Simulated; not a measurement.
# Si2Zr, PBE: a self-consistent calculation at fixed positions

Program: an electronic-structure code (development build), plane waves with its own PAW datasets. The cell is a known structure type with other elements put in, then strained and with its atoms displaced. It was generated, and needn't be a real material.

## Input

Lengths are in Å, energies in eV and positions fractional. Keys for the starting density, mixing and convergence are left out.

```yaml
crystal:
  lattice:
    - [0.141931, 2.847128, 2.913001]
    - [2.983995, 0.020805, 3.034126]
    - [2.961657, 2.945915, 0.043143]
  atoms:
    - { symbol: Si, position: [0.239716, 0.245061, 0.251854] }
    - { symbol: Si, position: [0.72128, 0.752086, 0.756943] }
    - { symbol: Zr, position: [0.013347, 0.97793, 0.004952] }
kpoints:
  mp_grid: { grid: [6, 5, 5], shift: [0.0, 0.5, 0.5] }
magnetization:
  spin_polarized: false
scf:
  occupations: { method: fermi_dirac }
  lower_state_search: "off"
hamiltonian:
  pseudopotentials: { kind: paw }
  xc: pbe
basis:
  ecutwfc: 420
```

## Result

- Free energy: -5453.5599 eV per cell, -1817.8533 eV per atom (its zero depends on the PAW datasets)
- Energy extrapolated to zero smearing: -5453.5292 eV per cell
- Valence electrons: 20
- k-points at the start of the run: 76
- Spin: not polarised

Electrons near each atom are the smooth valence density's integral over a sphere (radii in Å: Si 1.40, Zr 1.40). The spheres may overlap, only waves up to 11 Å⁻¹ are summed, and the values aren't ionic charges.

| Atom | Electrons |
|---|---|
| Si 1 | 3.65 |
| Si 2 | 3.73 |
| Zr 3 | 10.84 |

Long-wave Fourier components of the smooth valence density, as its integral over the cell times exp(-iG·r), in electrons:

| h k l | d, Å | Re | Im |
|---|---|---|---|
| 1 1 1 | 3.441 | 7.03 | 0.16 |
| 0 1 0 | 3.406 | 6.89 | 0.98 |
| 0 0 1 | 3.376 | 6.87 | -0.21 |
| 1 0 0 | 3.224 | 6.27 | -0.61 |
| 1 1 0 | 2.948 | 3.84 | 0.03 |
| 0 1 1 | 2.897 | 3.78 | 0.69 |
| 1 0 1 | 2.883 | 3.79 | -0.89 |
| 1 2 1 | 2.127 | 3.83 | 0.60 |
| 0 1 -1 | 2.091 | 3.64 | 0.58 |
| 1 1 2 | 2.088 | 3.70 | 0.00 |
| 2 1 1 | 2.033 | 3.30 | -0.14 |
| 1 0 -1 | 2.010 | 3.17 | -0.12 |
| 1 -1 0 | 2.002 | 3.09 | -0.64 |
| 1 2 0 | 1.807 | 2.43 | 0.42 |

This state isn't known to be the ground state.
